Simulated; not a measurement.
# Ca2Pd2Ga4, PBE: a self-consistent calculation at fixed positions

Program: an electronic-structure code (development build), plane waves with its own PAW datasets. The cell is a known structure type with other elements put in, then strained and with its atoms displaced. It was generated, and needn't be a real material.

## Input

Lengths are in Å, energies in eV and positions fractional. Keys for the starting density, mixing and convergence are left out.

```yaml
crystal:
  lattice:
    - [4.224013, 0.0196, -0.081133]
    - [2.086977, -5.506593, -0.117276]
    - [0.139144, -0.103018, -7.238378]
  atoms:
    - { symbol: Ca, position: [0.490532, 0.121184, 0.240618] }
    - { symbol: Ca, position: [0.516861, 0.847037, 0.747342] }
    - { symbol: Pd, position: [0.308406, 0.435607, 0.753731] }
    - { symbol: Pd, position: [0.691114, 0.568852, 0.273942] }
    - { symbol: Ga, position: [0.103418, 0.671646, 0.426793] }
    - { symbol: Ga, position: [0.893265, 0.341963, 0.973291] }
    - { symbol: Ga, position: [0.877649, 0.300444, 0.586588] }
    - { symbol: Ga, position: [0.110338, 0.660394, 0.09345] }
kpoints:
  mp_grid: { grid: [5, 3, 3], shift: [0.5, 0.0, 0.0] }
magnetization:
  spin_polarized: false
scf:
  occupations: { method: fermi_dirac }
  lower_state_search: "off"
hamiltonian:
  pseudopotentials: { kind: paw }
  xc: pbe
basis:
  ecutwfc: 420
```

## Result

- Free energy: -32715.5455 eV per cell, -4089.4432 eV per atom (its zero depends on the PAW datasets)
- Energy extrapolated to zero smearing: -32715.4800 eV per cell
- Valence electrons: 108
- k-points at the start of the run: 23
- Spin: not polarised

Electrons near each atom are the smooth valence density's integral over a sphere (radii in Å: Ca 1.40, Pd 1.40, Ga 1.40). The spheres may overlap, only waves up to 11 Å⁻¹ are summed, and the values aren't ionic charges.

| Atom | Electrons |
|---|---|
| Ca 1 | 8.43 |
| Ca 2 | 8.41 |
| Pd 3 | 17.40 |
| Pd 4 | 17.57 |
| Ga 5 | 12.24 |
| Ga 6 | 12.11 |
| Ga 7 | 11.99 |
| Ga 8 | 12.27 |

Long-wave Fourier components of the smooth valence density, as its integral over the cell times exp(-iG·r), in electrons:

| h k l | d, Å | Re | Im |
|---|---|---|---|
| 0 0 1 | 7.232 | -0.93 | -3.59 |
| 0 1 0 | 5.514 | -39.7 | 0.75 |
| 0 1 1 | 4.447 | 15.7 | -1.24 |
| 0 1 -1 | 4.326 | -18.1 | -3.81 |
| 1 0 0 | 3.956 | 8.20 | 1.04 |
| 1 1 0 | 3.929 | -2.51 | 0.17 |
| 0 0 2 | 3.616 | -14.8 | -3.28 |
| 1 1 1 | 3.522 | -4.34 | 1.90 |
| 1 0 1 | 3.509 | 13.7 | -4.59 |
| 1 0 -1 | 3.433 | -11.1 | 0.85 |
| 1 1 -1 | 3.388 | -2.04 | -2.05 |
| 0 1 2 | 3.064 | -2.76 | -6.60 |
| 0 1 -2 | 2.985 | 9.13 | -1.91 |
| 1 -1 0 | 2.786 | -22.6 | 1.49 |

This state isn't known to be the ground state.
